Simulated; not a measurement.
# Mn2Ge2O6, PBE: a self-consistent calculation at fixed positions

Program: an electronic-structure code (development build), plane waves with its own PAW datasets. The cell matches entry 2000246 of the Crystallography Open Database, at 0.970 times its volume per atom.

## Input

Lengths are in Å, energies in eV and positions fractional. Keys for the starting density, mixing and convergence are left out.

```yaml
crystal:
  lattice:
    - [4.964606, 0.0, 0.0]
    - [-2.482303, 4.299481, 0.0]
    - [-2.482303, 1.43316, 4.72688]
  atoms:
    - { symbol: Mn, position: [0.36388, 0.63612, 0.09164] }
    - { symbol: Mn, position: [0.63612, 0.36388, 0.90836] }
    - { symbol: Ge, position: [0.15687, 0.84313, 0.47061] }
    - { symbol: Ge, position: [0.84313, 0.15687, 0.52939] }
    - { symbol: O, position: [0.5599, 0.796, 0.7221] }
    - { symbol: O, position: [0.204, 0.0418, 0.7221] }
    - { symbol: O, position: [0.9582, 0.4401, 0.7221] }
    - { symbol: O, position: [0.4401, 0.204, 0.2779] }
    - { symbol: O, position: [0.796, 0.9582, 0.2779] }
    - { symbol: O, position: [0.0418, 0.5599, 0.2779] }
kpoints:
  mp_grid: { grid: [5, 5, 4], shift: [0.5, 0.5, 0.0] }
magnetization:
  spin_polarized: false
scf:
  occupations: { method: fermi_dirac }
  lower_state_search: "off"
hamiltonian:
  pseudopotentials: { kind: paw }
  xc: pbe
basis:
  ecutwfc: 420
```

## Result

- Free energy: -19787.7020 eV per cell, -1978.7702 eV per atom (its zero depends on the PAW datasets)
- Energy extrapolated to zero smearing: -19787.5136 eV per cell
- Valence electrons: 94
- k-points at the start of the run: 51
- Spin: not polarised

Electrons near each atom are the smooth valence density's integral over a sphere (radii in Å: Mn 1.40, Ge 1.40, O 0.95). The spheres may overlap, only waves up to 11 Å⁻¹ are summed, and the values aren't ionic charges.

| Atom | Electrons |
|---|---|
| Mn 1 | 14.39 |
| Mn 2 | 14.39 |
| Ge 3 | 14.65 |
| Ge 4 | 14.65 |
| O 5 | 5.77 |
| O 6 | 5.77 |
| O 7 | 5.77 |
| O 8 | 5.77 |
| O 9 | 5.77 |
| O 10 | 5.77 |

Long-wave Fourier components of the smooth valence density, as its integral over the cell times exp(-iG·r), in electrons:

| h k l | d, Å | Re | Im |
|---|---|---|---|
| 0 0 1 | 4.727 | -7.12 | 0.00 |
| 0 1 0 | 4.114 | -0.38 | 0.00 |
| 1 -1 -1 | 4.114 | -0.38 | 0.00 |
| 1 0 0 | 4.114 | -0.38 | 0.00 |
| 0 1 1 | 3.676 | -15.1 | 0.00 |
| 1 0 -1 | 3.676 | -15.1 | 0.00 |
| 1 -1 0 | 3.676 | -15.1 | 0.00 |
| 0 1 -1 | 2.735 | -29.1 | 0.00 |
| 1 0 1 | 2.735 | -29.1 | 0.00 |
| 1 -1 -2 | 2.735 | -29.1 | 0.00 |
| 1 1 0 | 2.482 | 24.5 | 0.00 |
| 1 -2 -1 | 2.482 | 24.5 | 0.00 |
| 2 -1 -1 | 2.482 | 24.5 | 0.00 |
| 0 1 2 | 2.367 | 9.63 | 0.00 |

This state isn't known to be the ground state.
